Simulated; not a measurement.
# Ni3H, a composed functional: a self-consistent calculation at fixed positions

Program: an electronic-structure code (development build), plane waves with its own PAW datasets. The cell is a known structure type with other elements put in, at an estimated volume. It was generated, and needn't be a real material.

## Input

Lengths are in Å, energies in eV and positions fractional. Keys for the starting density, mixing and convergence are left out.

```yaml
crystal:
  lattice:
    - [3.262039, 0.0, 0.0]
    - [0.0, 3.262039, 0.0]
    - [0.0, 0.0, 3.262039]
  atoms:
    - { symbol: Ni, position: [0.0, 0.5, 0.5] }
    - { symbol: Ni, position: [0.5, 0.0, 0.5] }
    - { symbol: Ni, position: [0.5, 0.5, 0.0] }
    - { symbol: H, position: [0.0, 0.0, 0.0] }
kpoints:
  mp_grid: { grid: [6, 6, 6], shift: [0.0, 0.0, 0.0] }
magnetization:
  spin_polarized: false
scf:
  occupations: { method: fermi_dirac, width: 0.0863 }
  lower_state_search: "off"
hamiltonian:
  pseudopotentials: { kind: paw }
  xc: { exchange: pbe, correlation: lda }
basis:
  ecutwfc: 420
```

## Result

- Free energy: -17623.8796 eV per cell, -4405.9699 eV per atom (its zero depends on the PAW datasets)
- Energy extrapolated to zero smearing: -17623.8180 eV per cell
- Valence electrons: 55
- k-points at the start of the run: 20
- Spin: not polarised

Electrons near each atom are the smooth valence density's integral over a sphere (radii in Å: Ni 1.38, H 0.66). The spheres may overlap, only waves up to 11 Å⁻¹ are summed, and the values aren't ionic charges.

| Atom | Electrons |
|---|---|
| Ni 1 | 18.14 |
| Ni 2 | 18.14 |
| Ni 3 | 18.14 |
| H 4 | 0.53 |

Long-wave Fourier components of the smooth valence density, as its integral over the cell times exp(-iG·r), in electrons:

| h k l | d, Å | Re | Im |
|---|---|---|---|
| 0 0 1 | 3.262 | -13.5 | 0.00 |
| 0 1 0 | 3.262 | -13.5 | 0.00 |
| 1 0 0 | 3.262 | -13.5 | 0.00 |
| 0 1 1 | 2.307 | -11.2 | 0.00 |
| 0 1 -1 | 2.307 | -11.2 | 0.00 |
| 1 0 1 | 2.307 | -11.2 | 0.00 |
| 1 0 -1 | 2.307 | -11.2 | 0.00 |
| 1 1 0 | 2.307 | -11.2 | 0.00 |
| 1 -1 0 | 2.307 | -11.2 | 0.00 |
| 1 1 1 | 1.883 | 30.2 | 0.00 |
| 1 1 -1 | 1.883 | 30.2 | 0.00 |
| 1 -1 1 | 1.883 | 30.2 | 0.00 |
| 1 -1 -1 | 1.883 | 30.2 | 0.00 |
| 0 0 2 | 1.631 | 26.2 | 0.00 |

This state isn't known to be the ground state.
